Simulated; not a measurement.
# N4Y4, LDA: a self-consistent calculation at fixed positions

Program: an electronic-structure code (development build), plane waves with its own PAW datasets. The cell is a known structure type with other elements put in, then strained and with its atoms displaced. It was generated, and needn't be a real material.

## Input

Lengths are in Å, energies in eV and positions fractional. Keys for the starting density, mixing and convergence are left out.

```yaml
crystal:
  lattice:
    - [4.752486, -0.003067, -0.00036]
    - [-0.003067, 4.761206, 0.005957]
    - [-0.00036, 0.005957, 4.756814]
  atoms:
    - { symbol: "N", position: [0.52499, 0.990094, 0.964576] }
    - { symbol: "N", position: [0.017226, 0.006313, 0.511041] }
    - { symbol: "N", position: [0.997189, 0.533485, 0.997396] }
    - { symbol: "N", position: [0.521931, 0.48567, 0.486736] }
    - { symbol: "Y", position: [0.982756, 0.986642, 0.027906] }
    - { symbol: "Y", position: [0.983492, 0.506969, 0.521674] }
    - { symbol: "Y", position: [0.525911, 0.484495, 0.986791] }
    - { symbol: "Y", position: [0.512962, 0.991181, 0.483907] }
kpoints:
  mp_grid: { grid: [4, 4, 4], shift: [0.5, 0.5, 0.0] }
magnetization:
  spin_polarized: false
scf:
  occupations: { method: gaussian, width: 0.2852 }
  lower_state_search: "off"
hamiltonian:
  pseudopotentials: { kind: paw }
  xc: lda
basis:
  ecutwfc: 420
```

## Result

- Free energy: -16491.9539 eV per cell, -2061.4942 eV per atom (its zero depends on the PAW datasets)
- Energy extrapolated to zero smearing: -16491.9536 eV per cell
- Valence electrons: 64
- k-points at the start of the run: 32
- Spin: not polarised

Electrons near each atom are the smooth valence density's integral over a sphere (radii in Å: N 1.02, Y 1.40). The spheres may overlap, only waves up to 11 Å⁻¹ are summed, and the values aren't ionic charges.

| Atom | Electrons |
|---|---|
| N 1 | 4.90 |
| N 2 | 4.88 |
| N 3 | 4.92 |
| N 4 | 4.90 |
| Y 5 | 9.35 |
| Y 6 | 9.29 |
| Y 7 | 9.25 |
| Y 8 | 9.24 |

Long-wave Fourier components of the smooth valence density, as its integral over the cell times exp(-iG·r), in electrons:

| h k l | d, Å | Re | Im |
|---|---|---|---|
| 0 1 0 | 4.761 | 0.13 | 1.32 |
| 0 0 1 | 4.757 | -0.12 | 0.57 |
| 1 0 0 | 4.753 | 0.15 | 4.52 |
| 0 1 1 | 3.369 | -0.05 | -0.70 |
| 1 -1 0 | 3.366 | 0.01 | -2.66 |
| 1 0 -1 | 3.362 | 0.20 | 1.38 |
| 1 0 1 | 3.362 | 0.07 | 0.75 |
| 1 1 0 | 3.361 | -0.06 | 0.91 |
| 0 1 -1 | 3.361 | -0.15 | 2.46 |
| 1 -1 -1 | 2.750 | 6.02 | 1.27 |
| 1 1 1 | 2.747 | 6.30 | 0.91 |
| 1 -1 1 | 2.745 | 6.19 | -1.58 |
| 1 1 -1 | 2.743 | 5.92 | 3.74 |
| 0 2 0 | 2.381 | 26.2 | 0.94 |

This state isn't known to be the ground state.
